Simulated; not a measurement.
# TbO2, PBE +U with spin-orbit coupling: a self-consistent calculation at fixed positions

Program: an electronic-structure code (development build), plane waves with its own PAW datasets. The cell is a known structure type with other elements put in, at an estimated volume. It was generated, and needn't be a real material.

## Input

Lengths are in Å, energies in eV and positions fractional. Keys for the starting density, mixing and convergence are left out.

```yaml
crystal:
  lattice:
    - [0.0, 2.6250726, 2.6250726]
    - [2.6250726, 0.0, 2.6250726]
    - [2.6250726, 2.6250726, 0.0]
  atoms:
    - { symbol: Tb, position: [0.0, 0.0, 0.0] }
    - { symbol: O, position: [0.25, 0.25, 0.25] }
    - { symbol: O, position: [0.75, 0.75, 0.75] }
kpoints:
  mp_grid: { grid: [6, 6, 6], shift: [0.0, 0.0, 0.0] }
magnetization:
  noncollinear: true
  spin_orbit: true
scf:
  occupations: { method: fermi_dirac }
hamiltonian:
  pseudopotentials: { kind: paw_fr }
  xc: pbe
  hubbard:
    projectors: all-electron-ortho-atomic
    sites: [{ species: Tb, l: f, u: 7.31, j: 0.65 }]
basis:
  ecutwfc: 420
```

## Result

- Free energy: -11088.3725 eV per cell, -3696.1242 eV per atom (its zero depends on the PAW datasets)
- Energy extrapolated to zero smearing: -11088.3083 eV per cell
- Valence electrons: 31
- k-points at the start of the run: 112 (the crystal's symmetry wasn't imposed)
- Spin: spinor wavefunctions, with every site's spin moment under 0.01 μB

Electrons near each atom are the smooth valence density's integral over a sphere (radii in Å: Tb 1.40, O 0.95). The spheres may overlap, only waves up to 11 Å⁻¹ are summed, and the values aren't ionic charges.

| Atom | Electrons |
|---|---|
| Tb 1 | 17.07 |
| O 2 | 5.66 |
| O 3 | 5.66 |

Eigenvalues of the Hubbard occupation matrices (spin and orbital together):

- Tb 1 4f: 0.01 0.01 0.01 0.01 0.02 0.02 0.98 0.98 0.99 0.99 1.00 1.00 1.00 1.00

Long-wave Fourier components of the smooth valence density, as its integral over the cell times exp(-iG·r), in electrons:

| h k l | d, Å | Re | Im |
|---|---|---|---|
| 0 0 1 | 3.031 | 11.6 | 0.00 |
| 0 1 0 | 3.031 | 11.6 | 0.00 |
| 1 0 0 | 3.031 | 11.6 | 0.00 |
| 1 1 1 | 3.031 | 11.7 | 0.00 |
| 0 1 1 | 2.625 | 2.12 | 0.00 |
| 1 0 1 | 2.625 | 2.12 | 0.00 |
| 1 1 0 | 2.625 | 2.12 | 0.00 |
| 0 1 -1 | 1.856 | 12.2 | 0.00 |
| 1 0 -1 | 1.856 | 12.2 | 0.00 |
| 1 1 2 | 1.856 | 12.2 | 0.00 |
| 1 2 1 | 1.856 | 12.2 | 0.00 |
| 1 -1 0 | 1.856 | 12.2 | 0.00 |
| 2 1 1 | 1.856 | 12.2 | 0.00 |
| 0 1 2 | 1.583 | 5.11 | 0.00 |

A later search on this cell and these settings reached a state 1198 meV per atom lower, so the state above isn't the ground state. An open f shell has many self-consistent states, and a run often ends in a higher one.
